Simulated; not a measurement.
# Se8Nd4Cu4, RPBE: a self-consistent calculation at fixed positions

Program: an electronic-structure code (development build), plane waves with its own PAW datasets. The cell is disordered. It was generated, and needn't be a real material.

## Input

Lengths are in Å, energies in eV and positions fractional. Keys for the starting density, mixing and convergence are left out.

```yaml
crystal:
  lattice:
    - [8.734779, -0.303574, 0.422448]
    - [-0.869604, 7.262024, -0.594494]
    - [-0.8726, -0.27495, 5.794971]
  atoms:
    - { symbol: Se, position: [0.59281, 0.902421, 0.076919] }
    - { symbol: Se, position: [0.123059, 0.006283, 0.685548] }
    - { symbol: Se, position: [0.160972, 0.648527, 0.599452] }
    - { symbol: Se, position: [0.319507, 0.975265, 0.01903] }
    - { symbol: Se, position: [0.315525, 0.366505, 0.641044] }
    - { symbol: Se, position: [0.620937, 0.12135, 0.772088] }
    - { symbol: Se, position: [0.453586, 0.700884, 0.704813] }
    - { symbol: Se, position: [0.581823, 0.453399, 0.878113] }
    - { symbol: Nd, position: [0.554523, 0.276764, 0.320268] }
    - { symbol: Nd, position: [0.911048, 0.513059, 0.193227] }
    - { symbol: Nd, position: [0.791719, 0.803456, 0.637983] }
    - { symbol: Nd, position: [0.307606, 0.57301, 0.115804] }
    - { symbol: Cu, position: [0.854922, 0.382006, 0.667935] }
    - { symbol: Cu, position: [0.348987, 0.934759, 0.456117] }
    - { symbol: Cu, position: [0.89314, 0.929792, 0.170311] }
    - { symbol: Cu, position: [0.126248, 0.218855, 0.273887] }
kpoints:
  mp_grid: { grid: [2, 3, 3], shift: [0.5, 0.5, 0.5] }
magnetization:
  spin_polarized: false
scf:
  occupations: { method: methfessel_paxton, width: 0.1625 }
  lower_state_search: "off"
hamiltonian:
  pseudopotentials: { kind: paw }
  xc: rpbe
basis:
  ecutwfc: 420
```

## Result

- Free energy: -99679.4056 eV per cell, -6229.9628 eV per atom (its zero depends on the PAW datasets)
- Energy extrapolated to zero smearing: -99679.3790 eV per cell
- Valence electrons: 260
- k-points at the start of the run: 9
- Spin: not polarised

Electrons near each atom are the smooth valence density's integral over a sphere (radii in Å: Se 1.40, Nd 1.40, Cu 1.40). The spheres may overlap, only waves up to 11 Å⁻¹ are summed, and the values aren't ionic charges.

| Atom | Electrons |
|---|---|
| Se 1 | 15.16 |
| Se 2 | 15.01 |
| Se 3 | 15.07 |
| Se 4 | 15.11 |
| Se 5 | 15.14 |
| Se 6 | 15.12 |
| Se 7 | 15.31 |
| Se 8 | 15.21 |
| Nd 9 | 11.61 |
| Nd 10 | 11.55 |
| Nd 11 | 11.52 |
| Nd 12 | 11.60 |
| Cu 13 | 18.25 |
| Cu 14 | 18.42 |
| Cu 15 | 18.26 |
| Cu 16 | 18.24 |

Long-wave Fourier components of the smooth valence density, as its integral over the cell times exp(-iG·r), in electrons:

| h k l | d, Å | Re | Im |
|---|---|---|---|
| 1 0 0 | 8.582 | -19.5 | -20.0 |
| 0 1 0 | 7.189 | 17.3 | 1.45 |
| 1 -1 0 | 6.037 | -8.87 | -2.70 |
| 0 0 1 | 5.791 | -10.7 | 20.1 |
| 1 1 0 | 5.103 | 2.32 | -14.5 |
| 1 0 -1 | 5.088 | -9.90 | 45.6 |
| 0 1 -1 | 4.817 | 14.9 | 27.6 |
| 1 0 1 | 4.557 | -23.0 | 0.98 |
| 2 0 0 | 4.291 | -8.79 | 10.2 |
| 0 1 1 | 4.255 | 5.23 | -16.4 |
| 1 -1 1 | 4.228 | 18.4 | -6.60 |
| 1 1 -1 | 4.174 | -2.31 | -20.9 |
| 1 -1 -1 | 4.132 | 3.82 | 22.6 |
| 2 -1 0 | 3.994 | 25.1 | -7.16 |

This state isn't known to be the ground state.
